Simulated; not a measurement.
# CoH, r2SCAN +U: a self-consistent calculation at fixed positions

Program: an electronic-structure code (development build), plane waves with its own PAW datasets. The cell is a known structure type with other elements put in, at an estimated volume. It was generated, and needn't be a real material.

## Input

Lengths are in Å, energies in eV and positions fractional. Keys for the starting density, mixing and convergence are left out.

```yaml
crystal:
  lattice:
    - [0.0, 1.885081, 1.885081]
    - [1.885081, 0.0, 1.885081]
    - [1.885081, 1.885081, 0.0]
  atoms:
    - { symbol: Co, position: [0.0, 0.0, 0.0] }
    - { symbol: H, position: [0.5, 0.5, 0.5] }
kpoints:
  mp_grid: { grid: [8, 8, 8], shift: [0.0, 0.0, 0.0] }
magnetization:
  spin_polarized: false
scf:
  occupations: { method: fermi_dirac }
  lower_state_search: "off"
hamiltonian:
  pseudopotentials: { kind: paw }
  xc: r2scan
  hubbard:
    projectors: all-electron-ortho-atomic
    sites: [{ species: Co, l: d, u_eff: 2.56 }]
basis:
  ecutwfc: 500
```

## Result

- Free energy: -5144.8736 eV per cell, -2572.4368 eV per atom (its zero depends on the PAW datasets)
- Energy extrapolated to zero smearing: -5144.8212 eV per cell
- Valence electrons: 18
- k-points at the start of the run: 29
- Spin: not polarised

Electrons near each atom are the smooth valence density's integral over a sphere (radii in Å: Co 1.39, H 0.66). The spheres may overlap, only waves up to 11 Å⁻¹ are summed, and the values aren't ionic charges.

| Atom | Electrons |
|---|---|
| Co 1 | 17.00 |
| H 2 | 0.70 |

Eigenvalues of the Hubbard occupation matrices (for one spin):

- Co 1 3d: 0.76 0.76 0.83 0.83 0.83

Long-wave Fourier components of the smooth valence density, as its integral over the cell times exp(-iG·r), in electrons:

| h k l | d, Å | Re | Im |
|---|---|---|---|
| 0 0 1 | 2.177 | 9.85 | 0.00 |
| 0 1 0 | 2.177 | 9.85 | 0.00 |
| 1 0 0 | 2.177 | 9.85 | 0.00 |
| 1 1 1 | 2.177 | 9.85 | 0.00 |
| 0 1 1 | 1.885 | 9.46 | 0.00 |
| 1 0 1 | 1.885 | 9.46 | 0.00 |
| 1 1 0 | 1.885 | 9.46 | 0.00 |
| 0 1 -1 | 1.333 | 6.23 | 0.00 |
| 1 0 -1 | 1.333 | 6.23 | 0.00 |
| 1 1 2 | 1.333 | 6.23 | 0.00 |
| 1 2 1 | 1.333 | 6.23 | 0.00 |
| 1 -1 0 | 1.333 | 6.23 | 0.00 |
| 2 1 1 | 1.333 | 6.23 | 0.00 |
| 0 1 2 | 1.137 | 4.50 | 0.00 |

This state isn't known to be the ground state.
